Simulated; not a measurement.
# PdK2Cl6, r2SCAN: a self-consistent calculation at fixed positions

Program: an electronic-structure code (development build), plane waves with its own PAW datasets. The cell is strained, with displaced atoms. It was generated, and needn't be a real material.

## Input

Lengths are in Å, energies in eV and positions fractional. Keys for the starting density, mixing and convergence are left out.

```yaml
crystal:
  lattice:
    - [0.089113, 4.927165, 4.856908]
    - [4.945947, -0.003478, 4.949499]
    - [4.853738, 4.927547, 0.088731]
  atoms:
    - { symbol: Pd, position: [0.994077, 0.045211, 0.971394] }
    - { symbol: K, position: [0.24336, 0.241709, 0.264939] }
    - { symbol: K, position: [0.719003, 0.76396, 0.756363] }
    - { symbol: Cl, position: [0.810761, 0.194065, 0.207283] }
    - { symbol: Cl, position: [0.250737, 0.739974, 0.191071] }
    - { symbol: Cl, position: [0.250533, 0.755448, 0.774687] }
    - { symbol: Cl, position: [0.736773, 0.221265, 0.789877] }
    - { symbol: Cl, position: [0.292071, 0.225941, 0.744934] }
    - { symbol: Cl, position: [0.74571, 0.786759, 0.282634] }
kpoints:
  mp_grid: { grid: [3, 3, 3], shift: [0.5, 0.0, 0.5] }
magnetization:
  spin_polarized: false
scf:
  occupations: { method: cold, width: 0.0287 }
  lower_state_search: "off"
hamiltonian:
  pseudopotentials: { kind: paw }
  xc: r2scan
basis:
  ecutwfc: 500
```

## Result

- Free energy: -16581.0802 eV per cell, -1842.3422 eV per atom (its zero depends on the PAW datasets)
- Energy extrapolated to zero smearing: -16581.0802 eV per cell
- Valence electrons: 78
- k-points at the start of the run: 14
- Spin: not polarised

Electrons near each atom are the smooth valence density's integral over a sphere (radii in Å: Pd 1.40, K 1.40, Cl 1.28). The spheres may overlap, only waves up to 11 Å⁻¹ are summed, and the values aren't ionic charges.

| Atom | Electrons |
|---|---|
| Pd 1 | 18.04 |
| K 2 | 7.79 |
| K 3 | 7.81 |
| Cl 4 | 6.82 |
| Cl 5 | 6.21 |
| Cl 6 | 6.24 |
| Cl 7 | 6.29 |
| Cl 8 | 6.20 |
| Cl 9 | 6.15 |

Long-wave Fourier components of the smooth valence density, as the integral over the cell of the density times exp(-iG·r), in electrons:

| h k l | d, Å | Re | Im |
|---|---|---|---|
| 0 1 0 | 5.709 | 21.0 | -3.86 |
| 1 1 1 | 5.703 | 22.7 | -0.86 |
| 0 0 1 | 5.565 | 19.4 | 3.27 |
| 1 0 0 | 5.564 | 14.3 | 0.09 |
| 1 0 1 | 4.929 | 11.8 | -2.21 |
| 1 1 0 | 4.856 | 11.5 | -1.95 |
| 0 1 1 | 4.853 | 11.8 | -1.94 |
| 1 2 1 | 3.499 | 15.9 | -0.65 |
| 0 1 -1 | 3.461 | 14.7 | -5.21 |
| 1 -1 0 | 3.459 | 15.1 | 8.31 |
| 2 1 1 | 3.458 | 16.0 | 0.82 |
| 1 1 2 | 3.457 | 16.7 | -4.14 |
| 1 0 -1 | 3.370 | 15.5 | 2.25 |
| 1 -1 1 | 2.975 | 8.59 | 4.87 |

This state isn't known to be the ground state.
